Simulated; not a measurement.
# Si2Cd2Sr, r2SCAN: a self-consistent calculation at fixed positions

Program: an electronic-structure code (development build), plane waves with its own PAW datasets. The cell is a known structure type with other elements put in, then strained and with its atoms displaced. It was generated, and needn't be a real material.

## Input

Lengths are in Å, energies in eV and positions fractional. Keys for the starting density, mixing and convergence are left out.

```yaml
crystal:
  lattice:
    - [-0.125351, 4.323557, -0.070141]
    - [4.578037, -0.125351, -0.026065]
    - [2.257526, 2.183016, -5.398567]
  atoms:
    - { symbol: Si, position: [0.35035, 0.368069, 0.268126] }
    - { symbol: Si, position: [0.569904, 0.654282, 0.796804] }
    - { symbol: Cd, position: [0.647307, 0.190256, 0.515526] }
    - { symbol: Cd, position: [0.210478, 0.715899, 0.497591] }
    - { symbol: Sr, position: [0.026454, 0.998761, 0.976394] }
kpoints:
  mp_grid: { grid: [5, 4, 4], shift: [0.5, 0.0, 0.0] }
magnetization:
  spin_polarized: false
scf:
  occupations: { method: fermi_dirac }
  lower_state_search: "off"
hamiltonian:
  pseudopotentials: { kind: paw }
  xc: r2scan
basis:
  ecutwfc: 500
```

## Result

- Free energy: -21369.4078 eV per cell, -4273.8816 eV per atom (its zero depends on the PAW datasets)
- Energy extrapolated to zero smearing: -21369.3897 eV per cell
- Valence electrons: 58
- k-points at the start of the run: 42
- Spin: not polarised

Electrons near each atom are the smooth valence density's integral over a sphere (radii in Å: Si 1.40, Cd 1.40, Sr 1.40). The spheres may overlap, only waves up to 11 Å⁻¹ are summed, and the values aren't ionic charges.

| Atom | Electrons |
|---|---|
| Si 1 | 3.52 |
| Si 2 | 3.43 |
| Cd 3 | 19.14 |
| Cd 4 | 18.97 |
| Sr 5 | 8.09 |

Long-wave Fourier components of the smooth valence density, as its integral over the cell times exp(-iG·r), in electrons:

| h k l | d, Å | Re | Im |
|---|---|---|---|
| 0 0 1 | 5.348 | -26.8 | 2.48 |
| 0 1 1 | 4.224 | 2.05 | 1.79 |
| 0 1 0 | 4.185 | 6.13 | 1.01 |
| 1 0 1 | 4.049 | 7.41 | 1.51 |
| 1 0 0 | 3.959 | -2.54 | -4.47 |
| 1 -1 0 | 3.232 | -20.4 | -4.30 |
| 1 1 1 | 3.054 | -13.5 | -17.3 |
| 0 1 2 | 2.829 | 4.05 | 0.71 |
| 0 1 -1 | 2.794 | 2.21 | -1.57 |
| 1 0 2 | 2.794 | 3.32 | -0.43 |
| 1 -1 1 | 2.784 | 29.3 | 2.70 |
| 1 -1 -1 | 2.748 | 28.7 | 3.75 |
| 1 0 -1 | 2.706 | 10.2 | 2.14 |
| 1 1 2 | 2.689 | 23.6 | 15.5 |

This state isn't known to be the ground state.
